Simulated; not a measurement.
# TiNaS2, HSE06: a self-consistent calculation at fixed positions

Program: an electronic-structure code (development build), plane waves with its own PAW datasets. The cell is strained, with displaced atoms. It was generated, and needn't be a real material.

## Input

Lengths are in Å, energies in eV and positions fractional. Keys for the starting density, mixing and convergence are left out.

```yaml
crystal:
  lattice:
    - [1.902553, 3.018817, 0.064285]
    - [-1.640212, 2.867354, 0.118264]
    - [-1.834404, 1.113714, 7.024239]
  atoms:
    - { symbol: Ti, position: [0.975195, 0.068386, 0.986408], spin: 1.0 }
    - { symbol: Na, position: [0.479373, 0.996689, 0.518931] }
    - { symbol: S, position: [0.301029, 0.472698, 0.815607] }
    - { symbol: S, position: [0.701017, 0.550709, 0.176261] }
kpoints:
  mp_grid: { grid: [6, 6, 3], shift: [0, 0, 0] }
magnetization:
  spin_polarized: true
scf:
  occupations: { method: fermi_dirac }
hamiltonian:
  pseudopotentials: { kind: paw }
  xc: hse06
basis:
  ecutwfc: 420
```

## Result

- Free energy: -5795.8241 eV per cell, -1448.9560 eV per atom (its zero depends on the PAW datasets)
- Energy extrapolated to zero smearing: -5795.8231 eV per cell
- Valence electrons: 33
- k-points at the start of the run: 56
- Spin: collinear
- Total spin moment of the cell: about 1.0 μB

Electrons near each atom are the smooth valence density's integral over a sphere (radii in Å: Ti 1.40, Na 1.40, S 1.32). The spheres may overlap, only waves up to 11 Å⁻¹ are summed, and the values aren't ionic charges. The spin moments are the program's own, from other spheres that don't overlap.

| Atom | Electrons | Spin moment, μB |
|---|---|---|
| Ti 1 | 11.36 | 0.69 |
| Na 2 | 8.26 | 0.01 |
| S 3 | 5.68 | 0.00 |
| S 4 | 5.55 | -0.01 |

Long-wave Fourier components of the smooth valence density, as its integral over the cell times exp(-iG·r), in electrons:

| h k l | d, Å | Re | Im |
|---|---|---|---|
| 0 0 1 | 6.954 | 6.88 | 1.98 |
| 0 0 2 | 3.477 | 10.3 | -0.53 |
| 1 0 0 | 3.116 | -1.04 | 0.29 |
| 1 0 -1 | 3.013 | 8.33 | 2.36 |
| 0 1 1 | 2.909 | -0.83 | -1.76 |
| 1 1 0 | 2.877 | 0.70 | -2.92 |
| 1 1 1 | 2.869 | 9.10 | -0.88 |
| 0 1 0 | 2.763 | 8.17 | -2.42 |
| 1 0 1 | 2.700 | 16.1 | 1.72 |
| 0 1 2 | 2.610 | 15.7 | -3.08 |
| 1 0 -2 | 2.511 | -1.52 | -2.16 |
| 1 1 -1 | 2.489 | 15.0 | -0.90 |
| 1 1 2 | 2.472 | -2.85 | -0.04 |
| 0 1 -1 | 2.324 | -2.73 | -3.48 |

This state isn't known to be the ground state. A hybrid can settle in a wrong state on a partly filled d or f shell, so these values are doubtful.
